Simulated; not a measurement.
# BrH3Ba2, PBE: a self-consistent calculation at fixed positions

Program: an electronic-structure code (development build), plane waves with its own PAW datasets. The cell matches entry 7222777 of the Crystallography Open Database, at 1.024 times its volume per atom.

## Input

Lengths are in Å, energies in eV and positions fractional. Keys for the starting density, mixing and convergence are left out.

```yaml
crystal:
  lattice:
    - [2.242542, 3.884197, 0.0]
    - [-2.242542, 3.884197, 0.0]
    - [0.0, 0.0, 7.605651]
  atoms:
    - { symbol: Br, position: [0.0, 0.0, 0.5] }
    - { symbol: H, position: [0.3333, 0.3334, 0.1455] }
    - { symbol: H, position: [0.6667, 0.6666, 0.8545] }
    - { symbol: H, position: [0.0, 0.0, 0.0] }
    - { symbol: Ba, position: [0.3333, 0.3334, 0.80057] }
    - { symbol: Ba, position: [0.6667, 0.6666, 0.19943] }
kpoints:
  mp_grid: { grid: [5, 5, 3], shift: [0.0, 0.0, 0.5] }
magnetization:
  spin_polarized: false
scf:
  occupations: { method: fermi_dirac }
  lower_state_search: "off"
hamiltonian:
  pseudopotentials: { kind: paw }
  xc: pbe
basis:
  ecutwfc: 420
```

## Result

- Free energy: -14735.8093 eV per cell, -2455.9682 eV per atom (its zero depends on the PAW datasets)
- Energy extrapolated to zero smearing: -14735.8093 eV per cell
- Valence electrons: 30
- k-points at the start of the run: 24
- Spin: not polarised

Electrons near each atom are the smooth valence density's integral over a sphere (radii in Å: Br 1.40, H 0.66, Ba 1.40). The spheres may overlap, only waves up to 11 Å⁻¹ are summed, and the values aren't ionic charges.

| Atom | Electrons |
|---|---|
| Br 1 | 6.11 |
| H 2 | 0.65 |
| H 3 | 0.65 |
| H 4 | 0.59 |
| Ba 5 | 7.35 |
| Ba 6 | 7.35 |

Long-wave Fourier components of the smooth valence density, as its integral over the cell times exp(-iG·r), in electrons:

| h k l | d, Å | Re | Im |
|---|---|---|---|
| 0 0 1 | 7.606 | 1.30 | 0.00 |
| 1 1 0 | 3.884 | -0.83 | 0.00 |
| 1 0 0 | 3.884 | -0.83 | 0.00 |
| 0 1 0 | 3.884 | -0.84 | 0.00 |
| 0 0 2 | 3.803 | -3.38 | 0.00 |
| 1 1 1 | 3.459 | -10.5 | 0.00 |
| 1 1 -1 | 3.459 | 1.20 | 0.00 |
| 1 0 1 | 3.459 | 1.20 | 0.00 |
| 1 0 -1 | 3.459 | -10.5 | 0.00 |
| 0 1 1 | 3.459 | 1.19 | 0.00 |
| 0 1 -1 | 3.459 | -10.5 | 0.00 |
| 1 0 2 | 2.717 | 7.15 | 0.00 |
| 1 0 -2 | 2.717 | 3.95 | 0.00 |
| 1 1 2 | 2.717 | 3.95 | 0.00 |

This state isn't known to be the ground state.
